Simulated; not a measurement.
# N8Be4Si4, r2SCAN: a self-consistent calculation at fixed positions

Program: an electronic-structure code (development build), plane waves with its own PAW datasets. The cell matches entry 1535904 of the Crystallography Open Database, at 0.982 times its volume per atom.

## Input

Lengths are in Å, energies in eV and positions fractional. Keys for the starting density, mixing and convergence are left out.

```yaml
crystal:
  lattice:
    - [4.947706, 0.0, 0.0]
    - [0.0, 5.713174, 0.0]
    - [0.0, 0.0, 4.64649]
  atoms:
    - { symbol: "N", position: [0.083, 0.125, 0.376] }
    - { symbol: "N", position: [0.917, 0.875, 0.876] }
    - { symbol: "N", position: [0.417, 0.625, 0.876] }
    - { symbol: "N", position: [0.583, 0.375, 0.376] }
    - { symbol: Be, position: [0.083, 0.625, 0.0] }
    - { symbol: Be, position: [0.917, 0.375, 0.5] }
    - { symbol: Be, position: [0.417, 0.125, 0.5] }
    - { symbol: Be, position: [0.583, 0.875, 0.0] }
    - { symbol: "N", position: [0.083, 0.625, 0.376] }
    - { symbol: "N", position: [0.917, 0.375, 0.876] }
    - { symbol: "N", position: [0.417, 0.125, 0.876] }
    - { symbol: "N", position: [0.583, 0.875, 0.376] }
    - { symbol: Si, position: [0.083, 0.125, 0.0] }
    - { symbol: Si, position: [0.917, 0.875, 0.5] }
    - { symbol: Si, position: [0.417, 0.625, 0.5] }
    - { symbol: Si, position: [0.583, 0.375, 0.0] }
kpoints:
  mp_grid: { grid: [4, 3, 4], shift: [0.0, 0.5, 0.5] }
magnetization:
  spin_polarized: false
scf:
  occupations: { method: fermi_dirac }
  lower_state_search: "off"
hamiltonian:
  pseudopotentials: { kind: paw }
  xc: r2scan
basis:
  ecutwfc: 500
```

## Result

- Free energy: -6030.4128 eV per cell, -376.9008 eV per atom (its zero depends on the PAW datasets)
- Energy extrapolated to zero smearing: -6030.4128 eV per cell
- Valence electrons: 64
- k-points at the start of the run: 12
- Spin: not polarised

Electrons near each atom are the smooth valence density's integral over a sphere (radii in Å: N 1.02, Be 1.31, Si 1.40). The spheres may overlap, only waves up to 11 Å⁻¹ are summed, and the values aren't ionic charges.

| Atom | Electrons |
|---|---|
| N 1 | 5.35 |
| N 2 | 5.35 |
| N 3 | 5.35 |
| N 4 | 5.35 |
| Be 5 | 3.49 |
| Be 6 | 3.49 |
| Be 7 | 3.49 |
| Be 8 | 3.49 |
| N 9 | 5.35 |
| N 10 | 5.35 |
| N 11 | 5.35 |
| N 12 | 5.35 |
| Si 13 | 5.68 |
| Si 14 | 5.68 |
| Si 15 | 5.68 |
| Si 16 | 5.68 |

Long-wave Fourier components of the smooth valence density, as its integral over the cell times exp(-iG·r), in electrons:

| h k l | d, Å | Re | Im |
|---|---|---|---|
| 1 1 0 | 3.740 | 1.75 | 0.00 |
| 1 -1 0 | 3.740 | 1.75 | 0.00 |
| 0 1 1 | 3.605 | 0.01 | -1.89 |
| 0 1 -1 | 3.605 | -0.01 | -1.89 |
| 1 1 1 | 2.913 | -0.05 | -0.53 |
| 1 1 -1 | 2.913 | 0.05 | -0.53 |
| 1 -1 1 | 2.913 | -0.05 | -0.53 |
| 1 -1 -1 | 2.913 | 0.05 | -0.53 |
| 1 2 0 | 2.474 | -13.6 | 0.00 |
| 1 -2 0 | 2.474 | 13.6 | 0.00 |
| 2 0 0 | 2.474 | 13.7 | 0.00 |
| 0 0 2 | 2.323 | 2.65 | 22.3 |
| 2 1 0 | 2.270 | -0.06 | 0.00 |
| 2 -1 0 | 2.270 | 0.06 | 0.00 |

This state isn't known to be the ground state.
